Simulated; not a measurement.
# Cs2H6B6, a composed functional: a self-consistent calculation at fixed positions

Program: an electronic-structure code (development build), plane waves with its own PAW datasets. The cell is strained, with displaced atoms. It was generated, and needn't be a real material.

## Input

Lengths are in Å, energies in eV and positions fractional. Keys for the starting density, mixing and convergence are left out.

```yaml
crystal:
  lattice:
    - [-0.006377, 4.736035, 4.68619]
    - [4.638806, 0.001741, 4.678072]
    - [4.709491, 4.798603, -0.068944]
  atoms:
    - { symbol: Cs, position: [0.248668, 0.248696, 0.250532] }
    - { symbol: Cs, position: [0.754199, 0.749939, 0.749009] }
    - { symbol: H, position: [0.755288, 0.243218, 0.242759] }
    - { symbol: H, position: [0.243868, 0.755365, 0.241822] }
    - { symbol: H, position: [0.243469, 0.756705, 0.756045] }
    - { symbol: H, position: [0.762612, 0.238963, 0.754857] }
    - { symbol: H, position: [0.237728, 0.246318, 0.757618] }
    - { symbol: H, position: [0.759286, 0.75769, 0.240881] }
    - { symbol: B, position: [0.875153, 0.126619, 0.127495] }
    - { symbol: B, position: [0.127454, 0.872403, 0.126452] }
    - { symbol: B, position: [0.129292, 0.874192, 0.867992] }
    - { symbol: B, position: [0.874823, 0.125827, 0.873816] }
    - { symbol: B, position: [0.130003, 0.129322, 0.876081] }
    - { symbol: B, position: [0.87251, 0.87369, 0.128625] }
kpoints:
  mp_grid: { grid: [4, 4, 3], shift: [0.5, 0.5, 0.0] }
magnetization:
  spin_polarized: false
scf:
  occupations: { method: gaussian, width: 0.0876 }
  lower_state_search: "off"
hamiltonian:
  pseudopotentials: { kind: paw }
  xc: { exchange: rpbe, correlation: lda }
basis:
  ecutwfc: 420
```

## Result

- Free energy: -12557.4527 eV per cell, -896.9609 eV per atom (its zero depends on the PAW datasets)
- Energy extrapolated to zero smearing: -12557.4527 eV per cell
- Valence electrons: 42
- k-points at the start of the run: 24
- Spin: not polarised

Electrons near each atom are the smooth valence density's integral over a sphere (radii in Å: Cs 1.40, H 0.66, B 1.15). The spheres may overlap, only waves up to 11 Å⁻¹ are summed, and the values aren't ionic charges.

| Atom | Electrons |
|---|---|
| Cs 1 | 6.72 |
| Cs 2 | 6.72 |
| H 3 | 0.90 |
| H 4 | 0.89 |
| H 5 | 0.91 |
| H 6 | 0.89 |
| H 7 | 0.92 |
| H 8 | 0.91 |
| B 9 | 3.92 |
| B 10 | 3.85 |
| B 11 | 3.85 |
| B 12 | 3.84 |
| B 13 | 3.87 |
| B 14 | 3.88 |

Long-wave Fourier components of the smooth valence density, as its integral over the cell times exp(-iG·r), in electrons:

| h k l | d, Å | Re | Im |
|---|---|---|---|
| 0 0 1 | 5.528 | 10.5 | 0.00 |
| 1 0 0 | 5.432 | 10.7 | -0.10 |
| 1 1 1 | 5.421 | 10.2 | -0.12 |
| 0 1 0 | 5.418 | 10.5 | -0.02 |
| 1 0 1 | 4.766 | -0.27 | 0.04 |
| 1 1 0 | 4.716 | -0.35 | -0.02 |
| 0 1 1 | 4.676 | -0.33 | -0.12 |
| 0 1 -1 | 3.374 | 9.13 | -0.03 |
| 1 1 2 | 3.361 | 8.98 | -0.22 |
| 1 0 -1 | 3.348 | 8.90 | -0.15 |
| 2 1 1 | 3.331 | 8.85 | -0.11 |
| 1 -1 0 | 3.316 | 8.87 | 0.00 |
| 1 2 1 | 3.294 | 8.62 | 0.08 |
| 1 0 2 | 2.891 | 1.64 | -0.03 |

This state isn't known to be the ground state.
